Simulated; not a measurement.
# Pd4B2, r2SCAN: a self-consistent calculation at fixed positions

Program: an electronic-structure code (development build), plane waves with its own PAW datasets. The cell is strained, with displaced atoms. It was generated, and needn't be a real material.

## Input

Lengths are in Å, energies in eV and positions fractional. Keys for the starting density, mixing and convergence are left out.

```yaml
crystal:
  lattice:
    - [4.716463, -0.015687, -0.005848]
    - [-0.017142, 5.13522, 0.000995]
    - [-0.003876, 0.000604, 3.126726]
  atoms:
    - { symbol: Pd, position: [0.2507, 0.351243, 0.013646] }
    - { symbol: Pd, position: [0.730307, 0.661893, 0.970828] }
    - { symbol: Pd, position: [0.783682, 0.154811, 0.494123] }
    - { symbol: Pd, position: [0.22958, 0.829954, 0.507002] }
    - { symbol: B, position: [0.975405, 0.988402, 0.959236] }
    - { symbol: B, position: [0.535296, 0.490706, 0.496324] }
kpoints:
  mp_grid: { grid: [4, 4, 6], shift: [0.0, 0.0, 0.0] }
magnetization:
  spin_polarized: false
scf:
  occupations: { method: fermi_dirac }
  lower_state_search: "off"
hamiltonian:
  pseudopotentials: { kind: paw }
  xc: r2scan
basis:
  ecutwfc: 500
```

## Result

- Free energy: -28257.1851 eV per cell, -4709.5308 eV per atom (its zero depends on the PAW datasets)
- Energy extrapolated to zero smearing: -28257.1637 eV per cell
- Valence electrons: 78
- k-points at the start of the run: 52
- Spin: not polarised

Electrons near each atom are the smooth valence density's integral over a sphere (radii in Å: Pd 1.40, B 1.15). The spheres may overlap, only waves up to 11 Å⁻¹ are summed, and the values aren't ionic charges.

| Atom | Electrons |
|---|---|
| Pd 1 | 17.46 |
| Pd 2 | 17.77 |
| Pd 3 | 17.75 |
| Pd 4 | 17.53 |
| B 5 | 3.45 |
| B 6 | 3.28 |

Long-wave Fourier components of the smooth valence density, as its integral over the cell times exp(-iG·r), in electrons:

| h k l | d, Å | Re | Im |
|---|---|---|---|
| 0 1 0 | 5.135 | -1.16 | 1.51 |
| 1 0 0 | 4.716 | 3.17 | 0.41 |
| 1 -1 0 | 3.485 | 6.06 | 3.66 |
| 1 1 0 | 3.462 | 6.74 | -0.12 |
| 0 0 1 | 3.127 | -0.27 | 1.63 |
| 0 1 1 | 2.671 | -23.6 | -0.17 |
| 0 1 -1 | 2.670 | -17.3 | 0.12 |
| 1 0 -1 | 2.609 | -0.86 | -0.19 |
| 1 0 1 | 2.603 | -4.81 | -0.10 |
| 0 2 0 | 2.568 | -14.5 | 0.04 |
| 2 0 0 | 2.358 | -33.9 | -0.82 |
| 1 -1 -1 | 2.330 | 27.4 | -0.26 |
| 1 -1 1 | 2.325 | 30.6 | 1.67 |
| 1 1 -1 | 2.322 | -32.7 | 0.43 |

This state isn't known to be the ground state.
